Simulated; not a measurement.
# CdHgO2, r2SCAN: a self-consistent calculation at fixed positions

Program: an electronic-structure code (development build), plane waves with its own PAW datasets. The cell matches entry 2002689 of the Crystallography Open Database, at 0.999 times its volume per atom.

## Input

Lengths are in Å, energies in eV and positions fractional. Keys for the starting density, mixing and convergence are left out.

```yaml
crystal:
  lattice:
    - [2.965165, 1.725223, 0.0]
    - [2.965165, -1.725223, 0.0]
    - [0.129152, 0.0, -5.871937]
  atoms:
    - { symbol: Cd, position: [0.0, 0.0, 0.0] }
    - { symbol: Hg, position: [0.5, 0.5, 0.5] }
    - { symbol: O, position: [0.3343, 0.3343, 0.2067] }
    - { symbol: O, position: [0.6657, 0.6657, 0.7933] }
kpoints:
  mp_grid: { grid: [6, 6, 3], shift: [0.0, 0.0, 0.5] }
magnetization:
  spin_polarized: false
scf:
  occupations: { method: fermi_dirac, width: 0.15 }
  lower_state_search: "off"
hamiltonian:
  pseudopotentials: { kind: paw }
  xc: r2scan
basis:
  ecutwfc: 500
```

## Result

- Free energy: -23231.3542 eV per cell, -5807.8386 eV per atom (its zero depends on the PAW datasets)
- Energy extrapolated to zero smearing: -23231.3533 eV per cell
- Valence electrons: 52
- k-points at the start of the run: 34
- Spin: not polarised

Electrons near each atom are the smooth valence density's integral over a sphere (radii in Å: Cd 1.40, Hg 1.40, O 0.95). The spheres may overlap, only waves up to 11 Å⁻¹ are summed, and the values aren't ionic charges.

| Atom | Electrons |
|---|---|
| Cd 1 | 18.67 |
| Hg 2 | 18.77 |
| O 3 | 5.65 |
| O 4 | 5.65 |

Long-wave Fourier components of the smooth valence density, as its integral over the cell times exp(-iG·r), in electrons:

| h k l | d, Å | Re | Im |
|---|---|---|---|
| 0 0 1 | 5.872 | 3.38 | 0.00 |
| 0 1 0 | 2.982 | -3.49 | 0.00 |
| 1 0 0 | 2.982 | -3.49 | 0.00 |
| 1 1 0 | 2.964 | 21.3 | 0.00 |
| 0 0 2 | 2.936 | 17.9 | 0.00 |
| 0 1 1 | 2.671 | 15.7 | 0.00 |
| 1 0 1 | 2.671 | 15.7 | 0.00 |
| 1 1 1 | 2.670 | 7.01 | 0.00 |
| 0 1 -1 | 2.647 | 29.1 | 0.00 |
| 1 0 -1 | 2.647 | 29.1 | 0.00 |
| 1 1 -1 | 2.623 | -6.58 | 0.00 |
| 1 1 2 | 2.109 | 24.3 | 0.00 |
| 0 1 2 | 2.104 | 1.29 | 0.00 |
| 1 0 2 | 2.104 | 1.29 | 0.00 |

This state isn't known to be the ground state.
